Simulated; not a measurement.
# Cl12Os3, a composed functional: a self-consistent calculation at fixed positions

Program: an electronic-structure code (development build), plane waves with its own PAW datasets. The cell is a slab in vacuum. It was generated, and needn't be a real material.

## Input

Lengths are in Å, energies in eV and positions fractional. Keys for the starting density, mixing and convergence are left out.

```yaml
crystal:
  lattice:
    - [5.847184, 0.0, 0.0]
    - [-0.350231, 6.82044, 0.0]
    - [0.0, 0.0, 25.17834123]
  atoms:
    - { symbol: Cl, position: [0.801761, 0.15215, 0.33759174] }
    - { symbol: Cl, position: [0.812295, 0.853281, 0.45926525] }
    - { symbol: Cl, position: [0.804047, 0.565544, 0.5817869] }
    - { symbol: Cl, position: [0.210667, 0.589173, 0.41422497] }
    - { symbol: Cl, position: [0.171499, 0.320047, 0.53361944] }
    - { symbol: Cl, position: [0.173621, 0.009741, 0.66240826] }
    - { symbol: Os, position: [0.986735, 0.856902, 0.37375032] }
    - { symbol: Os, position: [0.961618, 0.570366, 0.50487849] }
    - { symbol: Os, position: [0.969057, 0.278694, 0.61427247] }
    - { symbol: Cl, position: [0.258872, 0.052539, 0.41506255] }
    - { symbol: Cl, position: [0.270229, 0.773804, 0.53417657] }
    - { symbol: Cl, position: [0.291615, 0.47449, 0.65643435] }
    - { symbol: Cl, position: [0.742703, 0.659053, 0.34475907] }
    - { symbol: Cl, position: [0.719078, 0.371655, 0.46151866] }
    - { symbol: Cl, position: [0.695925, 0.068519, 0.58832246] }
kpoints:
  mp_grid: { grid: [3, 3, 1], shift: [0.5, 0.5, 0.0] }
magnetization:
  spin_polarized: false
scf:
  occupations: { method: cold, width: 0.1497 }
  lower_state_search: "off"
hamiltonian:
  pseudopotentials: { kind: paw }
  xc:
    exchange: { pbe: { weight: 1.0, kappa: 0.789, mu: 0.2045 } }
    correlation: pbe
efield:
  axis: 3
  dipole_correction: true
  amplitude: -0.14
basis:
  ecutwfc: 420
```

## Result

- Free energy: -46998.8004 eV per cell, -3133.2534 eV per atom (its zero depends on the PAW datasets)
- Energy extrapolated to zero smearing: -46998.7839 eV per cell
- Valence electrons: 132
- k-points at the start of the run: 5
- Spin: not polarised

Electrons near each atom are the smooth valence density's integral over a sphere (radii in Å: Cl 1.28, Os 1.40). The spheres may overlap, only waves up to 11 Å⁻¹ are summed, and the values aren't ionic charges.

| Atom | Electrons |
|---|---|
| Cl 1 | 6.09 |
| Cl 2 | 6.20 |
| Cl 3 | 6.40 |
| Cl 4 | 6.14 |
| Cl 5 | 6.29 |
| Cl 6 | 6.07 |
| Os 7 | 14.89 |
| Os 8 | 15.09 |
| Os 9 | 14.65 |
| Cl 10 | 6.20 |
| Cl 11 | 6.18 |
| Cl 12 | 6.10 |
| Cl 13 | 6.40 |
| Cl 14 | 6.26 |
| Cl 15 | 6.25 |

Long-wave Fourier components of the smooth valence density, as its integral over the cell times exp(-iG·r), in electrons:

| h k l | d, Å | Re | Im |
|---|---|---|---|
| 0 0 1 | 25.178 | -105 | -0.78 |
| 0 0 2 | 12.589 | 42.8 | 0.13 |
| 0 0 3 | 8.393 | 10.7 | 2.08 |
| 0 1 0 | 6.820 | -7.66 | 3.99 |
| 0 1 1 | 6.583 | 28.5 | -13.4 |
| 0 1 -1 | 6.583 | -8.05 | 3.87 |
| 0 0 4 | 6.295 | -27.4 | -4.41 |
| 0 1 2 | 5.997 | -41.5 | 18.8 |
| 0 1 -2 | 5.997 | 10.5 | -6.23 |
| 1 0 0 | 5.840 | 46.4 | 6.84 |
| 1 0 1 | 5.689 | -26.0 | -6.96 |
| 1 0 -1 | 5.689 | -48.6 | -4.40 |
| 1 0 2 | 5.297 | 7.54 | 3.59 |
| 1 0 -2 | 5.297 | 24.5 | 2.21 |

This state isn't known to be the ground state.
